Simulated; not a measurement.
# S6HfTe4, a composed functional: a self-consistent calculation at fixed positions

Program: an electronic-structure code (development build), plane waves with its own PAW datasets. The cell is a known structure type with other elements put in, then strained and with its atoms displaced. It was generated, and needn't be a real material.

## Input

Lengths are in Å, energies in eV and positions fractional. Keys for the starting density, mixing and convergence are left out.

```yaml
crystal:
  lattice:
    - [6.757924, 0.000447, -0.007618]
    - [0.625198, 6.789079, -0.000912]
    - [1.931683, 2.006842, 7.342857]
  atoms:
    - { symbol: S, position: [0.124962, 0.638038, 0.086567] }
    - { symbol: S, position: [0.889168, 0.357491, 0.889757] }
    - { symbol: Hf, position: [0.972327, 0.982416, 0.033962] }
    - { symbol: S, position: [0.221749, 0.025567, 0.680464] }
    - { symbol: S, position: [0.772119, 0.998737, 0.308984] }
    - { symbol: S, position: [0.272257, 0.115486, 0.067641] }
    - { symbol: S, position: [0.754433, 0.86866, 0.919347] }
    - { symbol: Te, position: [0.515939, 0.406651, 0.262415] }
    - { symbol: Te, position: [0.509967, 0.57776, 0.693177] }
    - { symbol: Te, position: [0.268618, 0.672119, 0.473803] }
    - { symbol: Te, position: [0.715468, 0.32886, 0.551848] }
kpoints:
  mp_grid: { grid: [3, 3, 3], shift: [0.0, 0.0, 0.0] }
magnetization:
  spin_polarized: false
scf:
  occupations: { method: fermi_dirac }
  lower_state_search: "off"
hamiltonian:
  pseudopotentials: { kind: paw }
  xc: { exchange: r2scan, correlation: pbe }
basis:
  ecutwfc: 500
```

## Result

- Free energy: -49138.9321 eV per cell, -4467.1756 eV per atom (its zero depends on the PAW datasets)
- Energy extrapolated to zero smearing: -49138.7208 eV per cell
- Valence electrons: 126
- k-points at the start of the run: 14
- Spin: not polarised

Electrons near each atom are the smooth valence density's integral over a sphere (radii in Å: S 1.32, Hf 1.40, Te 1.40). The spheres may overlap, only waves up to 11 Å⁻¹ are summed, and the values aren't ionic charges.

| Atom | Electrons |
|---|---|
| S 1 | 5.10 |
| S 2 | 5.05 |
| Hf 3 | 24.44 |
| S 4 | 4.94 |
| S 5 | 5.30 |
| S 6 | 5.08 |
| S 7 | 5.28 |
| Te 8 | 13.81 |
| Te 9 | 14.17 |
| Te 10 | 13.97 |
| Te 11 | 14.08 |

Long-wave Fourier components of the smooth valence density, as its integral over the cell times exp(-iG·r), in electrons:

| h k l | d, Å | Re | Im |
|---|---|---|---|
| 0 0 1 | 7.345 | 3.45 | -2.84 |
| 1 0 0 | 6.550 | -0.70 | 5.84 |
| 0 1 0 | 6.549 | -2.74 | 0.97 |
| 0 1 1 | 5.689 | 31.7 | -5.06 |
| 1 0 1 | 5.564 | 32.0 | 0.22 |
| 1 1 1 | 4.796 | 12.7 | 3.07 |
| 1 1 0 | 4.692 | 60.1 | 6.64 |
| 1 -1 0 | 4.573 | 21.8 | -2.32 |
| 1 0 -1 | 4.412 | 37.0 | 6.96 |
| 0 1 -1 | 4.352 | 38.1 | 6.71 |
| 1 -1 -1 | 3.924 | 34.3 | 4.44 |
| 1 -1 1 | 3.841 | 25.5 | -3.23 |
| 0 0 2 | 3.672 | 19.4 | -16.1 |
| 0 1 2 | 3.638 | 18.4 | 4.31 |

This state isn't known to be the ground state.
